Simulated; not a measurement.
# HoCl2, CAM-B3LYP: a self-consistent calculation at fixed positions

Program: an electronic-structure code (development build), plane waves with its own PAW datasets. The system is an isolated atom, molecule or cluster in a periodic box.

## Input

Lengths are in Å, energies in eV and positions fractional. Keys for the starting density, mixing and convergence are left out.

```yaml
crystal:
  lattice:
    - [14.827486, 0.0, 0.0]
    - [0.0, 14.827486, 0.0]
    - [0.0, 0.0, 14.827486]
  atoms:
    - { symbol: Ho, position: [0.5, 0.5, 0.5] }
    - { symbol: Cl, position: [0.65028348, 0.5, 0.604256237] }
    - { symbol: Cl, position: [0.34971652, 0.5, 0.604256237] }
kpoints:
  mp_grid: { grid: [1, 1, 1], shift: [0, 0, 0] }
magnetization:
  spin_polarized: false
scf:
  occupations: { method: fermi_dirac }
hamiltonian:
  pseudopotentials: { kind: paw }
  xc: cam_b3lyp
basis:
  ecutwfc: 420
```

## Result

- Free energy: -13513.1653 eV per cell, -4504.3884 eV per atom (its zero depends on the PAW datasets)
- Valence electrons: 35
- Spin: not polarised

Electrons near each atom are the smooth valence density's integral over a sphere (radii in Å: Ho 1.40, Cl 1.28). The spheres may overlap, only waves up to 11 Å⁻¹ are summed, and the values aren't ionic charges.

| Atom | Electrons |
|---|---|
| Ho 1 | 18.73 |
| Cl 2 | 6.17 |
| Cl 3 | 6.17 |

Long-wave Fourier components of the smooth valence density, as its integral over the cell times exp(-iG·r), in electrons:

| h k l | d, Å | Re | Im |
|---|---|---|---|
| 0 0 1 | 14.828 | -31.2 | 8.90 |
| 0 1 0 | 14.828 | -34.2 | 0.00 |
| 1 0 0 | 14.828 | -28.1 | 0.00 |
| 0 1 1 | 10.485 | 30.4 | -8.60 |
| 0 1 -1 | 10.485 | 30.4 | 8.60 |
| 1 0 1 | 10.485 | 25.8 | -5.11 |
| 1 0 -1 | 10.485 | 25.8 | 5.11 |
| 1 1 0 | 10.485 | 27.5 | 0.00 |
| 1 -1 0 | 10.485 | 27.5 | 0.00 |
| 1 1 1 | 8.561 | -25.2 | 4.94 |
| 1 1 -1 | 8.561 | -25.2 | -4.94 |
| 1 -1 1 | 8.561 | -25.2 | 4.94 |
| 1 -1 -1 | 8.561 | -25.2 | -4.94 |
| 0 0 2 | 7.414 | 22.0 | -12.9 |

This state isn't known to be the ground state.
